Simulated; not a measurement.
# ScB2Co3, PBE: a self-consistent calculation at fixed positions

Program: an electronic-structure code (development build), plane waves with its own PAW datasets. The cell is strained, with displaced atoms. It was generated, and needn't be a real material.

## Input

Lengths are in Å, energies in eV and positions fractional. Keys for the starting density, mixing and convergence are left out.

```yaml
crystal:
  lattice:
    - [4.651591, -0.029067, 0.016825]
    - [-2.350968, 4.070978, 0.003357]
    - [0.010367, 0.008374, 2.906902]
  atoms:
    - { symbol: Sc, position: [0.012738, 0.048985, 0.010405] }
    - { symbol: B, position: [0.344789, 0.668566, 0.025219] }
    - { symbol: B, position: [0.675997, 0.340862, 0.017545] }
    - { symbol: Co, position: [0.483112, 0.974963, 0.506703] }
    - { symbol: Co, position: [0.509466, 0.541011, 0.507677] }
    - { symbol: Co, position: [0.966647, 0.476209, 0.519454] }
kpoints:
  mp_grid: { grid: [5, 5, 6], shift: [0.0, 0.5, 0.0] }
magnetization:
  spin_polarized: false
scf:
  occupations: { method: fermi_dirac }
  lower_state_search: "off"
hamiltonian:
  pseudopotentials: { kind: paw }
  xc: pbe
basis:
  ecutwfc: 420
```

## Result

- Free energy: -17827.7941 eV per cell, -2971.2990 eV per atom (its zero depends on the PAW datasets)
- Energy extrapolated to zero smearing: -17827.7379 eV per cell
- Valence electrons: 68
- k-points at the start of the run: 76
- Spin: not polarised

Electrons near each atom are the smooth valence density's integral over a sphere (radii in Å: Sc 1.40, B 1.15, Co 1.39). The spheres may overlap, only waves up to 11 Å⁻¹ are summed, and the values aren't ionic charges.

| Atom | Electrons |
|---|---|
| Sc 1 | 10.00 |
| B 2 | 3.69 |
| B 3 | 3.48 |
| Co 4 | 18.06 |
| Co 5 | 18.13 |
| Co 6 | 18.04 |

Long-wave Fourier components of the smooth valence density, as its integral over the cell times exp(-iG·r), in electrons:

| h k l | d, Å | Re | Im |
|---|---|---|---|
| 1 -1 0 | 4.057 | -8.74 | 4.60 |
| 0 1 0 | 4.056 | -8.35 | 1.41 |
| 1 0 0 | 4.013 | -8.60 | 1.82 |
| 0 0 1 | 2.907 | -28.3 | 1.85 |
| 0 1 1 | 2.369 | 14.3 | -5.94 |
| 1 -1 1 | 2.367 | 15.2 | -2.39 |
| 1 0 1 | 2.365 | 14.9 | -1.96 |
| 1 -1 -1 | 2.359 | 15.0 | 0.57 |
| 0 1 -1 | 2.356 | 14.4 | -2.80 |
| 1 -2 0 | 2.350 | -3.63 | -0.99 |
| 1 0 -1 | 2.344 | 15.5 | -2.23 |
| 2 -1 0 | 2.326 | -3.85 | -3.34 |
| 1 1 0 | 2.325 | -4.08 | -12.1 |
| 2 -2 0 | 2.029 | 31.1 | 5.80 |

This state isn't known to be the ground state.
